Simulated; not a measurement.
# CsTe, PBE: a self-consistent calculation at fixed positions

Program: an electronic-structure code (development build), plane waves with its own PAW datasets. The system is an isolated atom, molecule or cluster in a periodic box.

## Input

Lengths are in Å, energies in eV and positions fractional. Keys for the starting density, mixing and convergence are left out.

```yaml
crystal:
  lattice:
    - [7.081599, 0.0, 0.0]
    - [0.0, 13.57851, 0.0]
    - [0.0, 0.0, 9.214273]
  atoms:
    - { symbol: Cs, position: [0.762234, 0.657592, 0.9132] }
    - { symbol: Te, position: [0.944152, 0.037535, 0.876758] }
kpoints:
  mp_grid: { grid: [1, 1, 1], shift: [0.0, 0.0, 0.0] }
magnetization:
  spin_polarized: false
scf:
  occupations: { method: fermi_dirac }
  lower_state_search: "off"
hamiltonian:
  pseudopotentials: { kind: paw }
  xc: pbe
basis:
  ecutwfc: 420
```

## Result

- Free energy: -12648.8862 eV per cell, -6324.4431 eV per atom (its zero depends on the PAW datasets)
- Energy extrapolated to zero smearing: -12648.7142 eV per cell
- Valence electrons: 25
- k-points at the start of the run: 1
- Spin: not polarised

Electrons near each atom are the smooth valence density's integral over a sphere (radii in Å: Cs 1.40, Te 1.40). The spheres may overlap, only waves up to 11 Å⁻¹ are summed, and the values aren't ionic charges.

| Atom | Electrons |
|---|---|
| Cs 1 | 6.65 |
| Te 2 | 13.91 |

Long-wave Fourier components of the smooth valence density, as its integral over the cell times exp(-iG·r), in electrons:

| h k l | d, Å | Re | Im |
|---|---|---|---|
| 0 1 0 | 13.579 | 11.2 | 2.99 |
| 0 0 1 | 9.214 | 17.3 | 14.6 |
| 0 1 1 | 7.625 | 6.27 | 10.7 |
| 0 1 -1 | 7.625 | 7.66 | -5.41 |
| 1 0 0 | 7.082 | 14.2 | 11.8 |
| 0 2 0 | 6.789 | 10.1 | -12.6 |
| 1 1 0 | 6.279 | 8.33 | -1.44 |
| 1 -1 0 | 6.279 | 16.9 | 3.80 |
| 1 0 1 | 5.615 | 3.09 | 17.8 |
| 1 0 -1 | 5.615 | 16.0 | -0.60 |
| 0 2 1 | 5.466 | 13.6 | -1.99 |
| 0 2 -1 | 5.466 | -0.62 | -16.2 |
| 1 1 1 | 5.189 | 5.35 | 5.19 |
| 1 1 -1 | 5.189 | 4.60 | -7.78 |

This state isn't known to be the ground state.
